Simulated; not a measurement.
# Si2C2Ca, a composed functional: a self-consistent calculation at fixed positions

Program: an electronic-structure code (development build), plane waves with its own PAW datasets. The cell is a known structure type with other elements put in, at an estimated volume. It was generated, and needn't be a real material.

## Input

Lengths are in Å, energies in eV and positions fractional. Keys for the starting density, mixing and convergence are left out.

```yaml
crystal:
  lattice:
    - [0.0, 3.847606, 0.0]
    - [3.847606, 0.0, 0.0]
    - [1.923803, 1.923803, -5.019419]
  atoms:
    - { symbol: Si, position: [0.381, 0.381, 0.238] }
    - { symbol: Si, position: [0.619, 0.619, 0.762] }
    - { symbol: C, position: [0.75, 0.25, 0.5] }
    - { symbol: C, position: [0.25, 0.75, 0.5] }
    - { symbol: Ca, position: [0.0, 0.0, 0.0] }
kpoints:
  mp_grid: { grid: [5, 5, 4], shift: [0.0, 0.0, 0.0] }
magnetization:
  spin_polarized: false
scf:
  occupations: { method: gaussian, width: 0.0117 }
  lower_state_search: "off"
hamiltonian:
  pseudopotentials: { kind: paw }
  xc: { exchange: r2scan, correlation: pbe }
basis:
  ecutwfc: 500
```

## Result

- Free energy: -3596.9189 eV per cell, -719.3838 eV per atom (its zero depends on the PAW datasets)
- Energy extrapolated to zero smearing: -3596.9188 eV per cell
- Valence electrons: 26
- k-points at the start of the run: 33
- Spin: not polarised

Electrons near each atom are the smooth valence density's integral over a sphere (radii in Å: Si 1.40, C 1.06, Ca 1.40). The spheres may overlap, only waves up to 11 Å⁻¹ are summed, and the values aren't ionic charges.

| Atom | Electrons |
|---|---|
| Si 1 | 3.37 |
| Si 2 | 3.37 |
| C 3 | 3.35 |
| C 4 | 3.35 |
| Ca 5 | 8.53 |

Long-wave Fourier components of the smooth valence density, as its integral over the cell times exp(-iG·r), in electrons:

| h k l | d, Å | Re | Im |
|---|---|---|---|
| 0 0 1 | 5.019 | 1.59 | 0.00 |
| 0 1 0 | 3.593 | 4.02 | 0.00 |
| 0 1 1 | 3.593 | 4.02 | 0.00 |
| 1 0 0 | 3.593 | 4.02 | 0.00 |
| 1 0 1 | 3.593 | 4.02 | 0.00 |
| 1 1 1 | 2.721 | 2.43 | 0.00 |
| 1 -1 0 | 2.721 | 2.42 | 0.00 |
| 0 1 2 | 2.525 | 5.34 | 0.00 |
| 0 1 -1 | 2.525 | 5.35 | 0.00 |
| 1 0 2 | 2.525 | 5.34 | 0.00 |
| 1 0 -1 | 2.525 | 5.35 | 0.00 |
| 0 0 2 | 2.510 | 7.38 | 0.00 |
| 1 1 0 | 2.392 | 7.91 | 0.00 |
| 1 1 2 | 2.392 | 7.92 | 0.00 |

This state isn't known to be the ground state.
